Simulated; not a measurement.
# Ag3Ca3As3, a composed functional: a self-consistent calculation at fixed positions

Program: an electronic-structure code (development build), plane waves with its own PAW datasets. The cell is disordered. It was generated, and needn't be a real material.

## Input

Lengths are in Å, energies in eV and positions fractional. Keys for the starting density, mixing and convergence are left out.

```yaml
crystal:
  lattice:
    - [6.373014, -0.397313, 0.733801]
    - [0.286596, 5.402935, -0.123035]
    - [-0.888926, -0.065397, 5.741254]
  atoms:
    - { symbol: Ag, position: [0.199239, 0.636513, 0.784699] }
    - { symbol: Ag, position: [0.650713, 0.026221, 0.210692] }
    - { symbol: Ag, position: [0.088623, 0.294685, 0.393759] }
    - { symbol: Ca, position: [0.472835, 0.166991, 0.673263] }
    - { symbol: Ca, position: [0.735639, 0.653777, 0.832503] }
    - { symbol: Ca, position: [0.983829, 0.159738, 0.870947] }
    - { symbol: As, position: [0.437685, 0.423227, 0.102159] }
    - { symbol: As, position: [0.248298, 0.908488, 0.171435] }
    - { symbol: As, position: [0.461377, 0.690963, 0.452841] }
kpoints:
  mp_grid: { grid: [3, 4, 3], shift: [0.5, 0.5, 0.0] }
magnetization:
  spin_polarized: false
scf:
  occupations: { method: cold, width: 0.0985 }
  lower_state_search: "off"
hamiltonian:
  pseudopotentials: { kind: paw }
  xc: { exchange: r2scan, correlation: pbe }
basis:
  ecutwfc: 500
```

## Result

- Free energy: -42866.4272 eV per cell, -4762.9364 eV per atom (its zero depends on the PAW datasets)
- Energy extrapolated to zero smearing: -42866.4282 eV per cell
- Valence electrons: 132
- k-points at the start of the run: 18
- Spin: not polarised

Electrons near each atom are the smooth valence density's integral over a sphere (radii in Å: Ag 1.40, Ca 1.40, As 1.40). The spheres may overlap, only waves up to 11 Å⁻¹ are summed, and the values aren't ionic charges.

| Atom | Electrons |
|---|---|
| Ag 1 | 18.23 |
| Ag 2 | 18.15 |
| Ag 3 | 18.05 |
| Ca 4 | 8.56 |
| Ca 5 | 8.56 |
| Ca 6 | 8.53 |
| As 7 | 14.22 |
| As 8 | 14.15 |
| As 9 | 14.32 |

Long-wave Fourier components of the smooth valence density, as the integral over the cell of the density times exp(-iG·r), in electrons:

| h k l | d, Å | Re | Im |
|---|---|---|---|
| 1 0 0 | 6.422 | -16.2 | -25.6 |
| 0 0 1 | 5.801 | 4.59 | -13.6 |
| 0 1 0 | 5.407 | -0.71 | 0.03 |
| 1 0 -1 | 4.390 | -2.90 | -9.57 |
| 1 0 1 | 4.224 | 0.13 | 17.7 |
| 1 -1 0 | 4.164 | -6.72 | 28.0 |
| 1 1 0 | 4.109 | 5.41 | 1.45 |
| 0 1 -1 | 4.041 | 16.5 | 23.2 |
| 0 1 1 | 3.874 | -7.83 | -17.2 |
| 1 1 -1 | 3.447 | 21.0 | 13.5 |
| 1 -1 1 | 3.394 | 12.6 | -19.7 |
| 1 -1 -1 | 3.371 | -8.37 | -14.9 |
| 1 1 1 | 3.266 | 4.44 | 18.9 |
| 2 0 0 | 3.211 | 2.85 | -18.4 |

This state isn't known to be the ground state.
